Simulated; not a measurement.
# Si2Tb, PBEsol with spin-orbit coupling: a self-consistent calculation at fixed positions

Program: an electronic-structure code (development build), plane waves with its own PAW datasets. The cell matches entry 1529988 of the Crystallography Open Database, at 1.015 times its volume per atom.

## Input

Lengths are in Å, energies in eV and positions fractional. Keys for the starting density, mixing and convergence are left out.

```yaml
crystal:
  lattice:
    - [3.86626341, 0.0, 0.0]
    - [-1.9331317, 3.3482826, 0.0]
    - [0.0, 0.0, 4.16676061]
  atoms:
    - { symbol: Si, position: [0.3333, 0.6667, 0.5] }
    - { symbol: Si, position: [0.6666, 0.3333, 0.5] }
    - { symbol: Tb, position: [0.0, 0.0, 0.0], spin: 6, spin_axis: [1.0, 0.0, 0.0] }
kpoints:
  mp_grid: { grid: [5, 5, 4], shift: [0.0, 0.0, 0.0] }
magnetization:
  noncollinear: true
  spin_orbit: true
scf:
  occupations: { method: gaussian, width: 0.0778 }
hamiltonian:
  pseudopotentials: { kind: paw_fr }
  xc: pbesol
basis:
  ecutwfc: 420
```

## Result

- Free energy: -11092.8897 eV per cell, -3697.6299 eV per atom (its zero depends on the PAW datasets)
- Energy extrapolated to zero smearing: -11092.8748 eV per cell
- Valence electrons: 27
- k-points at the start of the run: 31
- Spin: spinor wavefunctions
- Total spin moment of the cell: about (5.6, 0.0, 0.0) μB

Electrons near each atom are the smooth valence density's integral over a sphere (radii in Å: Si 1.40, Tb 1.40). The spheres may overlap, only waves up to 11 Å⁻¹ are summed, and the values aren't ionic charges. The spin moments are the program's own, under a smooth weight round each atom that overlaps its neighbours', so an atom can show some of a neighbour's spin and they needn't add up to the total.

| Atom | Electrons | Spin moment (x, y, z), μB |
|---|---|---|
| Si 1 | 3.88 | -0.03, 0.00, 0.00 |
| Si 2 | 3.88 | -0.03, 0.00, 0.00 |
| Tb 3 | 16.86 | 5.52, 0.00, 0.00 |

Long-wave Fourier components of the smooth valence density, as its integral over the cell times exp(-iG·r), in electrons:

| h k l | d, Å | Re | Im |
|---|---|---|---|
| 0 0 1 | 4.167 | 10.0 | 0.00 |
| 0 1 0 | 3.348 | 11.0 | 0.00 |
| 1 0 0 | 3.348 | 11.0 | 0.00 |
| 1 -1 0 | 3.348 | 11.0 | 0.00 |
| 0 1 1 | 2.610 | 10.9 | 0.00 |
| 0 1 -1 | 2.610 | 10.9 | 0.00 |
| 1 0 1 | 2.610 | 10.9 | 0.00 |
| 1 0 -1 | 2.610 | 10.9 | 0.00 |
| 1 -1 1 | 2.610 | 10.9 | 0.00 |
| 1 -1 -1 | 2.610 | 10.9 | 0.00 |
| 0 0 2 | 2.083 | 8.19 | 0.00 |
| 1 1 0 | 1.933 | 7.17 | 0.00 |
| 1 -2 0 | 1.933 | 7.17 | 0.00 |
| 2 -1 0 | 1.933 | 7.19 | 0.00 |

This state isn't known to be the ground state. An open f shell has many self-consistent states, and a run often ends in a higher one.
